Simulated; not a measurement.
# Ti4Se4PbTe, PBEsol: a self-consistent calculation at fixed positions

Program: an electronic-structure code (development build), plane waves with its own PAW datasets. The cell is a stack of two films. It was generated, and needn't be a real material.

## Input

Lengths are in Å, energies in eV and positions fractional. Keys for the starting density, mixing and convergence are left out.

```yaml
crystal:
  lattice:
    - [4.000517, 0.000201, -5.0e-06]
    - [-0.000322, -6.417504, 0.000733]
    - [-1.0e-05, -0.00099, 8.662961]
  atoms:
    - { symbol: Ti, position: [0.378365, 0.952001, 0.50125], spin: 1.0 }
    - { symbol: Ti, position: [0.858873, 0.401279, 0.206951], spin: 1.0 }
    - { symbol: Ti, position: [0.32682, 0.451094, 0.429315], spin: -1.0 }
    - { symbol: Ti, position: [0.831433, 0.904356, 0.121946], spin: -1.0 }
    - { symbol: Se, position: [0.372516, 0.145057, 0.257343] }
    - { symbol: Se, position: [0.826118, 0.233758, 0.573813] }
    - { symbol: Se, position: [0.343861, 0.675144, 0.044864] }
    - { symbol: Se, position: [0.850739, 0.713341, 0.357493] }
    - { symbol: Pb, position: [0.065592, 0.204182, 0.787668] }
    - { symbol: Te, position: [0.100792, 0.741395, 0.781425] }
kpoints:
  mp_grid: { grid: [5, 3, 2], shift: [0.0, 0.5, 0.0] }
magnetization:
  spin_polarized: true
scf:
  occupations: { method: cold, width: 0.0719 }
hamiltonian:
  pseudopotentials: { kind: paw }
  xc: pbesol
basis:
  ecutwfc: 420
```

## Result

- Free energy: -50250.3068 eV per cell, -5025.0307 eV per atom (its zero depends on the PAW datasets)
- Energy extrapolated to zero smearing: -50250.3079 eV per cell
- Valence electrons: 142
- k-points at the start of the run: 16
- Spin: collinear
- Total spin moment of the cell: about -1.3 μB

Electrons near each atom are the smooth valence density's integral over a sphere (radii in Å: Ti 1.40, Se 1.40, Pb 1.40, Te 1.40). The spheres may overlap, only waves up to 11 Å⁻¹ are summed, and the values aren't ionic charges. The spin moments are the program's own, from other spheres that don't overlap.

| Atom | Electrons | Spin moment, μB |
|---|---|---|
| Ti 1 | 10.82 | -0.02 |
| Ti 2 | 10.97 | -0.05 |
| Ti 3 | 10.98 | -0.01 |
| Ti 4 | 10.95 | -0.78 |
| Se 5 | 15.32 | 0.01 |
| Se 6 | 15.65 | 0.00 |
| Se 7 | 15.14 | 0.01 |
| Se 8 | 15.35 | 0.00 |
| Pb 9 | 12.46 | 0.00 |
| Te 10 | 14.14 | 0.00 |

Long-wave Fourier components of the smooth valence density, as its integral over the cell times exp(-iG·r), in electrons:

| h k l | d, Å | Re | Im |
|---|---|---|---|
| 0 0 1 | 8.663 | -13.5 | -20.6 |
| 0 1 0 | 6.418 | 3.16 | 3.42 |
| 0 1 1 | 5.157 | 1.38 | 23.5 |
| 0 1 -1 | 5.156 | -5.92 | 13.5 |
| 0 0 2 | 4.332 | -9.82 | -0.94 |
| 1 0 0 | 4.000 | 14.9 | -8.22 |
| 1 0 -1 | 3.632 | -7.32 | -25.2 |
| 1 0 1 | 3.632 | 11.0 | 9.62 |
| 0 1 2 | 3.591 | -13.6 | 2.59 |
| 0 1 -2 | 3.590 | 7.09 | 20.3 |
| 1 -1 0 | 3.395 | -9.31 | -2.05 |
| 1 1 0 | 3.395 | 0.84 | 1.36 |
| 0 2 0 | 3.209 | -29.7 | -9.75 |
| 1 -1 -1 | 3.161 | 16.9 | 21.3 |

This state isn't known to be the ground state.
